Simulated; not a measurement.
# CrRb2F6, a composed functional: a self-consistent calculation at fixed positions

Program: an electronic-structure code (development build), plane waves with its own PAW datasets. The cell is disordered. It was generated, and needn't be a real material.

## Input

Lengths are in Å, energies in eV and positions fractional. Keys for the starting density, mixing and convergence are left out.

```yaml
crystal:
  lattice:
    - [5.265554, 0.764965, -0.007337]
    - [-0.498003, 5.052052, 0.690202]
    - [0.643428, -0.734828, 6.298318]
  atoms:
    - { symbol: Cr, position: [0.742844, 0.862946, 0.941494] }
    - { symbol: Rb, position: [0.218668, 0.647115, 0.203633] }
    - { symbol: Rb, position: [0.668078, 0.099583, 0.463637] }
    - { symbol: F, position: [0.562615, 0.252823, 0.046111] }
    - { symbol: F, position: [0.116437, 0.433072, 0.609278] }
    - { symbol: F, position: [0.86251, 0.349357, 0.927732] }
    - { symbol: F, position: [0.273247, 0.734781, 0.653109] }
    - { symbol: F, position: [0.802718, 0.536738, 0.694879] }
    - { symbol: F, position: [0.729884, 0.498684, 0.16189] }
kpoints:
  mp_grid: { grid: [4, 4, 3], shift: [0.5, 0.0, 0.5] }
magnetization:
  spin_polarized: false
scf:
  occupations: { method: fermi_dirac }
  lower_state_search: "off"
hamiltonian:
  pseudopotentials: { kind: paw }
  xc: { exchange: rpbe, correlation: lda }
basis:
  ecutwfc: 420
```

## Result

- Free energy: -14945.9970 eV per cell, -1660.6663 eV per atom (its zero depends on the PAW datasets)
- Energy extrapolated to zero smearing: -14945.7425 eV per cell
- Valence electrons: 74
- k-points at the start of the run: 24
- Spin: not polarised

Electrons near each atom are the smooth valence density's integral over a sphere (radii in Å: Cr 1.40, Rb 1.40, F 0.96). The spheres may overlap, only waves up to 11 Å⁻¹ are summed, and the values aren't ionic charges.

| Atom | Electrons |
|---|---|
| Cr 1 | 12.58 |
| Rb 2 | 7.49 |
| Rb 3 | 7.47 |
| F 4 | 6.68 |
| F 5 | 6.57 |
| F 6 | 6.64 |
| F 7 | 6.58 |
| F 8 | 6.61 |
| F 9 | 6.70 |

Long-wave Fourier components of the smooth valence density, as the integral over the cell of the density times exp(-iG·r), in electrons:

| h k l | d, Å | Re | Im |
|---|---|---|---|
| 0 0 1 | 6.352 | 11.2 | 7.34 |
| 1 0 0 | 5.298 | 0.79 | 20.2 |
| 0 1 0 | 5.118 | -14.4 | 3.82 |
| 1 0 1 | 4.242 | -5.44 | 25.7 |
| 0 1 1 | 3.997 | -2.36 | -1.59 |
| 0 1 -1 | 3.974 | 5.14 | 0.70 |
| 1 0 -1 | 3.914 | -1.66 | 10.5 |
| 1 1 0 | 3.766 | -2.52 | 5.82 |
| 1 -1 0 | 3.601 | -17.8 | 1.40 |
| 1 1 1 | 3.332 | 3.93 | -8.34 |
| 1 -1 1 | 3.204 | 2.16 | -6.86 |
| 0 0 2 | 3.176 | 7.91 | -12.2 |
| 1 1 -1 | 3.154 | -6.02 | 7.71 |
| 1 -1 -1 | 3.066 | 13.2 | -3.83 |

This state isn't known to be the ground state. Spin polarisation was switched off, and a magnetic state may lie much lower.
